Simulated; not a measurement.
# RbTl4P3, a composed functional: a self-consistent calculation at fixed positions

Program: an electronic-structure code (development build), plane waves with its own PAW datasets. The cell is a known structure type with other elements put in, at an estimated volume. It was generated, and needn't be a real material.

## Input

Lengths are in Å, energies in eV and positions fractional. Keys for the starting density, mixing and convergence are left out.

```yaml
crystal:
  lattice:
    - [4.543468, 0.0, 0.0]
    - [0.0, 4.543468, 0.0]
    - [0.0, 0.0, 11.269967]
  atoms:
    - { symbol: Rb, position: [0.0, 0.0, 0.5] }
    - { symbol: Tl, position: [0.0, 0.5, 0.15773] }
    - { symbol: Tl, position: [0.5, 0.0, 0.15773] }
    - { symbol: Tl, position: [0.0, 0.5, 0.84227] }
    - { symbol: Tl, position: [0.5, 0.0, 0.84227] }
    - { symbol: P, position: [0.5, 0.5, 0.28642] }
    - { symbol: P, position: [0.5, 0.5, 0.71358] }
    - { symbol: P, position: [0.0, 0.0, 0.0] }
kpoints:
  mp_grid: { grid: [4, 4, 2], shift: [0.5, 0.5, 0.5] }
magnetization:
  spin_polarized: false
scf:
  occupations: { method: fermi_dirac }
  lower_state_search: "off"
hamiltonian:
  pseudopotentials: { kind: paw }
  xc: { exchange: { rpw86: 0.71, b88: 0.29 }, correlation: lda }
basis:
  ecutwfc: 420
```

## Result

- Free energy: -52124.7009 eV per cell, -6515.5876 eV per atom (its zero depends on the PAW datasets)
- Energy extrapolated to zero smearing: -52124.6444 eV per cell
- Valence electrons: 76
- k-points at the start of the run: 3
- Spin: not polarised

Electrons near each atom are the smooth valence density's integral over a sphere (radii in Å: Rb 1.40, Tl 1.40, P 1.39). The spheres may overlap, only waves up to 11 Å⁻¹ are summed, and the values aren't ionic charges.

| Atom | Electrons |
|---|---|
| Rb 1 | 7.42 |
| Tl 2 | 11.41 |
| Tl 3 | 11.41 |
| Tl 4 | 11.41 |
| Tl 5 | 11.41 |
| P 6 | 4.43 |
| P 7 | 4.43 |
| P 8 | 4.42 |

Long-wave Fourier components of the smooth valence density, as its integral over the cell times exp(-iG·r), in electrons:

| h k l | d, Å | Re | Im |
|---|---|---|---|
| 0 0 1 | 11.270 | 21.2 | 0.00 |
| 0 0 2 | 5.635 | -13.1 | 0.00 |
| 0 1 0 | 4.543 | 2.56 | 0.00 |
| 1 0 0 | 4.543 | 2.56 | 0.00 |
| 0 1 1 | 4.214 | -1.19 | 0.00 |
| 0 1 -1 | 4.214 | -1.19 | 0.00 |
| 1 0 1 | 4.214 | -1.19 | 0.00 |
| 1 0 -1 | 4.214 | -1.19 | 0.00 |
| 0 0 3 | 3.757 | -32.5 | 0.00 |
| 0 1 2 | 3.537 | 12.0 | 0.00 |
| 0 1 -2 | 3.537 | 12.0 | 0.00 |
| 1 0 2 | 3.537 | 12.0 | 0.00 |
| 1 0 -2 | 3.537 | 12.0 | 0.00 |
| 1 1 0 | 3.213 | -19.0 | 0.00 |

This state isn't known to be the ground state.
